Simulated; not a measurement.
# V2Sb2Sr, a composed functional: a self-consistent calculation at fixed positions

Program: an electronic-structure code (development build), plane waves with its own PAW datasets. The cell is a known structure type with other elements put in, at an estimated volume. It was generated, and needn't be a real material.

## Input

Lengths are in Å, energies in eV and positions fractional. Keys for the starting density, mixing and convergence are left out.

```yaml
crystal:
  lattice:
    - [4.641504, 0.0, 0.0]
    - [-2.320752, 4.019661, 0.0]
    - [0.0, 0.0, 7.732548]
  atoms:
    - { symbol: V, position: [0.3333, 0.6667, 0.6286], spin: 2.0 }
    - { symbol: V, position: [0.6667, 0.3333, 0.3714], spin: 2.0 }
    - { symbol: Sb, position: [0.3333, 0.6667, 0.2571] }
    - { symbol: Sb, position: [0.6667, 0.3333, 0.7429] }
    - { symbol: Sr, position: [0.0, 0.0, 0.0] }
kpoints:
  mp_grid: { grid: [3, 3, 1], shift: [0, 0, 0] }
magnetization:
  spin_polarized: true
scf:
  occupations: { method: fermi_dirac }
hamiltonian:
  pseudopotentials: { kind: paw }
  xc: { exchange: pbesol, correlation: pbesol, exx: { coeff: 0.217 } }
basis:
  ecutwfc: 420
```

## Result

The hybrid ran on the mesh above. Its free energy and density were then corrected to a 5×5×3 mesh, by adding the change that a PBEsol run showed between the two meshes.

- Free energy: -22150.6534 eV per cell, -4430.1307 eV per atom (its zero depends on the PAW datasets)
- Valence electrons: 66
- k-points at the start of the run: 4
- Spin: collinear
- Total spin moment of the cell: about 6.0 μB

Electrons near each atom are the smooth valence density's integral over a sphere (radii in Å: V 1.40, Sb 1.40, Sr 1.40). The spheres may overlap, only waves up to 11 Å⁻¹ are summed, and the values aren't ionic charges. The spin moments are the program's own, from other spheres that don't overlap.

| Atom | Electrons | Spin moment, μB |
|---|---|---|
| V 1 | 11.76 | 2.63 |
| V 2 | 11.76 | 2.63 |
| Sb 3 | 13.30 | -0.12 |
| Sb 4 | 13.30 | -0.12 |
| Sr 5 | 8.00 | 0.02 |

Long-wave Fourier components of the smooth valence density, as its integral over the cell times exp(-iG·r), in electrons:

| h k l | d, Å | Re | Im |
|---|---|---|---|
| 0 0 1 | 7.732 | -9.17 | 0.00 |
| 1 0 0 | 4.020 | -14.7 | 0.00 |
| 0 1 0 | 4.020 | -14.7 | 0.00 |
| 1 -1 0 | 4.020 | -14.7 | 0.00 |
| 0 0 2 | 3.866 | -16.4 | 0.00 |
| 1 0 1 | 3.567 | 6.31 | 0.00 |
| 1 0 -1 | 3.567 | 18.3 | 0.00 |
| 0 1 1 | 3.567 | 18.3 | 0.00 |
| 0 1 -1 | 3.567 | 6.31 | 0.00 |
| 1 -1 1 | 3.567 | 18.3 | 0.00 |
| 1 -1 -1 | 3.567 | 6.33 | 0.00 |
| 1 0 2 | 2.787 | 0.58 | 0.00 |
| 1 0 -2 | 2.787 | 25.1 | 0.00 |
| 0 1 2 | 2.787 | 25.1 | 0.00 |

This state isn't known to be the ground state.
